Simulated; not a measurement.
# Ti2Cl4, LDA with spin-orbit coupling: a self-consistent calculation at fixed positions

Program: an electronic-structure code (development build), plane waves with its own PAW datasets. The cell is a known structure type with other elements put in, at an estimated volume. It was generated, and needn't be a real material.

## Input

Lengths are in Å, energies in eV and positions fractional. Keys for the starting density, mixing and convergence are left out.

```yaml
crystal:
  lattice:
    - [3.733318, 0.0, 0.0]
    - [-3.733318, 2.155434, 11.287226]
    - [1.866659, -3.23315, 0.0]
  atoms:
    - { symbol: Ti, position: [0.0, 0.0, 0.0], spin: 1, spin_axis: [0.5, -0.86603, 0.0] }
    - { symbol: Ti, position: [0.0, 0.5, 0.0], spin: -1, spin_axis: [0.5, -0.86603, 0.0] }
    - { symbol: Cl, position: [0.25, 0.375, 0.25] }
    - { symbol: Cl, position: [0.25, 0.875, 0.25] }
    - { symbol: Cl, position: [0.75, 0.125, 0.75] }
    - { symbol: Cl, position: [0.75, 0.625, 0.75] }
kpoints:
  mp_grid: { grid: [6, 2, 6], shift: [0.5, 0.0, 0.5] }
magnetization:
  noncollinear: true
  spin_orbit: true
scf:
  occupations: { method: fermi_dirac }
hamiltonian:
  pseudopotentials: { kind: paw_fr }
  xc: lda
basis:
  ecutwfc: 420
```

## Result

- Free energy: -9084.8779 eV per cell, -1514.1463 eV per atom (its zero depends on the PAW datasets)
- Energy extrapolated to zero smearing: -9084.7787 eV per cell
- Valence electrons: 52
- k-points at the start of the run: 36
- Spin: spinor wavefunctions
- Total spin moment of the cell: about (0.0, 0.0, 0.0) μB

Electrons near each atom are the smooth valence density's integral over a sphere (radii in Å: Ti 1.40, Cl 1.28). The spheres may overlap, only waves up to 11 Å⁻¹ are summed, and the values aren't ionic charges. The spin moments are the program's own, under a smooth weight round each atom that overlaps its neighbours', so an atom can show some of a neighbour's spin and they needn't add up to the total.

| Atom | Electrons | Spin moment (x, y, z), μB |
|---|---|---|
| Ti 1 | 10.74 | 0.70, -1.19, -0.01 |
| Ti 2 | 10.74 | -0.70, 1.19, 0.01 |
| Cl 3 | 6.21 | -0.02, 0.04, 0.00 |
| Cl 4 | 6.21 | 0.02, -0.04, 0.00 |
| Cl 5 | 6.21 | 0.02, -0.04, 0.00 |
| Cl 6 | 6.21 | -0.02, 0.04, 0.00 |

Long-wave Fourier components of the smooth valence density, as its integral over the cell times exp(-iG·r), in electrons:

| h k l | d, Å | Re | Im |
|---|---|---|---|
| 0 2 0 | 5.644 | 20.1 | 0.00 |
| 0 0 1 | 3.176 | 15.2 | 0.00 |
| 1 0 0 | 3.176 | 15.2 | 0.00 |
| 1 -2 1 | 3.176 | 15.2 | 0.00 |
| 0 2 -1 | 3.020 | 0.64 | 0.00 |
| 1 0 1 | 3.020 | 0.64 | 0.00 |
| 1 -2 0 | 3.020 | 0.64 | 0.00 |
| 0 4 0 | 2.822 | 1.34 | 0.00 |
| 0 2 1 | 2.569 | 23.6 | 0.00 |
| 1 2 0 | 2.569 | 23.6 | 0.00 |
| 1 -4 1 | 2.569 | 23.6 | 0.00 |
| 0 4 -1 | 2.338 | 11.6 | 0.00 |
| 1 2 1 | 2.338 | 11.6 | 0.00 |
| 1 -4 0 | 2.338 | 11.6 | 0.00 |

This state isn't known to be the ground state.
